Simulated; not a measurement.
# FeO, a composed functional: a self-consistent calculation at fixed positions

Program: an electronic-structure code (development build), plane waves with its own PAW datasets. The cell is strained, with displaced atoms. It was generated, and needn't be a real material.

## Input

Lengths are in Å, energies in eV and positions fractional. Keys for the starting density, mixing and convergence are left out.

```yaml
crystal:
  lattice:
    - [-0.024428, 2.143322, 2.170141]
    - [2.214354, 0.000515, 2.145198]
    - [2.217095, 2.12112, -0.002227]
  atoms:
    - { symbol: Fe, position: [0.024655, 0.044229, 0.009953], spin: 4.0 }
    - { symbol: O, position: [0.510706, 0.546151, 0.502143] }
kpoints:
  mp_grid: { grid: [4, 4, 4], shift: [0, 0, 0] }
magnetization:
  spin_polarized: true
scf:
  occupations: { method: gaussian, width: 0.0103 }
hamiltonian:
  pseudopotentials: { kind: paw }
  xc: { preset: r2scan0, exx: 0.117 }
basis:
  ecutwfc: 500
```

## Result

The hybrid ran on the mesh above. Its free energy and density were then corrected to a 7×7×7 mesh, by adding the change that an r2SCAN run showed between the two meshes.

- Free energy: -5053.4584 eV per cell, -2526.7292 eV per atom (its zero depends on the PAW datasets)
- Valence electrons: 22
- k-points at the start of the run: 36
- Spin: collinear
- Total spin moment of the cell: about 4.0 μB

Electrons near each atom are the smooth valence density's integral over a sphere (radii in Å: Fe 1.40, O 0.95). The spheres may overlap, only waves up to 11 Å⁻¹ are summed, and the values aren't ionic charges. The spin moments are the program's own, from other spheres that don't overlap.

| Atom | Electrons | Spin moment, μB |
|---|---|---|
| Fe 1 | 15.37 | 3.49 |
| O 2 | 5.76 | 0.25 |

Long-wave Fourier components of the smooth valence density, as its integral over the cell times exp(-iG·r), in electrons:

| h k l | d, Å | Re | Im |
|---|---|---|---|
| 1 0 0 | 2.535 | 6.19 | -1.32 |
| 0 0 1 | 2.501 | 6.11 | -0.58 |
| 1 1 1 | 2.498 | 5.29 | -3.42 |
| 0 1 0 | 2.497 | 5.99 | -1.66 |
| 0 1 1 | 2.228 | 12.1 | -4.14 |
| 1 1 0 | 2.159 | 11.4 | -4.98 |
| 1 0 1 | 2.132 | 12.1 | -2.21 |
| 1 0 -1 | 1.560 | 8.23 | -0.69 |
| 1 -1 0 | 1.548 | 8.23 | 1.21 |
| 1 2 1 | 1.541 | 6.05 | -5.60 |
| 1 1 2 | 1.533 | 6.95 | -3.96 |
| 2 1 1 | 1.525 | 6.73 | -4.63 |
| 0 1 -1 | 1.509 | 7.54 | -1.76 |
| 1 -1 -1 | 1.344 | 3.63 | 0.61 |

This state isn't known to be the ground state. A hybrid can settle in a wrong state on a partly filled d or f shell, so these values are doubtful.
